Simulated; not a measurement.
# Y4Se3O4, r2SCAN +U: a self-consistent calculation at fixed positions

Program: an electronic-structure code (development build), plane waves with its own PAW datasets. The cell is a known structure type with other elements put in, then strained and with its atoms displaced. It was generated, and needn't be a real material.

## Input

Lengths are in Å, energies in eV and positions fractional. Keys for the starting density, mixing and convergence are left out.

```yaml
crystal:
  lattice:
    - [-8.279706, 0.018985, -0.185792]
    - [0.008997, -3.855179, -0.028449]
    - [0.136779, 1.973237, 5.919232]
  atoms:
    - { symbol: "Y", position: [0.00084, 0.034544, 0.015522] }
    - { symbol: "Y", position: [0.494121, 0.043687, 0.056345] }
    - { symbol: "Y", position: [0.770468, 0.676642, 0.378249] }
    - { symbol: "Y", position: [0.232821, 0.690149, 0.386395] }
    - { symbol: Se, position: [0.626592, 0.442417, 0.698407] }
    - { symbol: Se, position: [0.357325, 0.399647, 0.70985] }
    - { symbol: Se, position: [0.988459, 0.322457, 0.638561] }
    - { symbol: O, position: [0.75759, 0.093611, 0.157197] }
    - { symbol: O, position: [0.247792, 0.070446, 0.174072] }
    - { symbol: O, position: [0.029749, 0.635229, 0.149016] }
    - { symbol: O, position: [0.520538, 0.629149, 0.238023] }
kpoints:
  mp_grid: { grid: [2, 5, 3], shift: [0.0, 0.5, 0.5] }
magnetization:
  spin_polarized: false
scf:
  occupations: { method: gaussian, width: 0.041 }
  lower_state_search: "off"
hamiltonian:
  pseudopotentials: { kind: paw }
  xc: r2scan
  hubbard:
    projectors: all-electron-ortho-atomic
    sites: [{ species: "Y", l: d, u_eff: 6.43 }]
basis:
  ecutwfc: 500
```

## Result

- Free energy: -34152.8336 eV per cell, -3104.8031 eV per atom (its zero depends on the PAW datasets)
- Energy extrapolated to zero smearing: -34152.8336 eV per cell
- Valence electrons: 116
- k-points at the start of the run: 16
- Spin: not polarised

Electrons near each atom are the smooth valence density's integral over a sphere (radii in Å: Y 1.40, Se 1.40, O 0.95). The spheres may overlap, only waves up to 11 Å⁻¹ are summed, and the values aren't ionic charges.

| Atom | Electrons |
|---|---|
| Y 1 | 9.14 |
| Y 2 | 8.95 |
| Y 3 | 8.81 |
| Y 4 | 8.82 |
| Se 5 | 15.39 |
| Se 6 | 15.44 |
| Se 7 | 15.34 |
| O 8 | 5.85 |
| O 9 | 5.87 |
| O 10 | 5.94 |
| O 11 | 5.85 |

Eigenvalues of the Hubbard occupation matrices (for one spin):

- Y 1 4d: 0.09 0.11 0.11 0.18 0.20
- Y 2 4d: 0.09 0.11 0.14 0.16 0.19
- Y 3 4d: 0.08 0.11 0.13 0.17 0.18
- Y 4 4d: 0.08 0.11 0.14 0.16 0.19

Long-wave Fourier components of the smooth valence density, as its integral over the cell times exp(-iG·r), in electrons:

| h k l | d, Å | Re | Im |
|---|---|---|---|
| 1 0 0 | 8.273 | -2.33 | -0.65 |
| 0 0 1 | 5.900 | -3.82 | 2.88 |
| 1 0 -1 | 4.912 | -1.59 | 4.17 |
| 1 0 1 | 4.702 | -1.44 | -6.45 |
| 2 0 0 | 4.136 | 9.62 | -0.74 |
| 0 1 -1 | 3.681 | -1.62 | 24.3 |
| 0 1 0 | 3.648 | -17.6 | -11.7 |
| 2 0 -1 | 3.463 | 14.8 | -12.5 |
| 1 1 -1 | 3.375 | -2.16 | -0.13 |
| 1 -1 0 | 3.362 | 9.01 | 0.26 |
| 1 -1 1 | 3.351 | -3.87 | 7.50 |
| 2 0 1 | 3.315 | 7.49 | 10.1 |
| 1 1 0 | 3.314 | 7.65 | -3.58 |
| 0 0 2 | 2.950 | -20.3 | -29.8 |

This state isn't known to be the ground state.
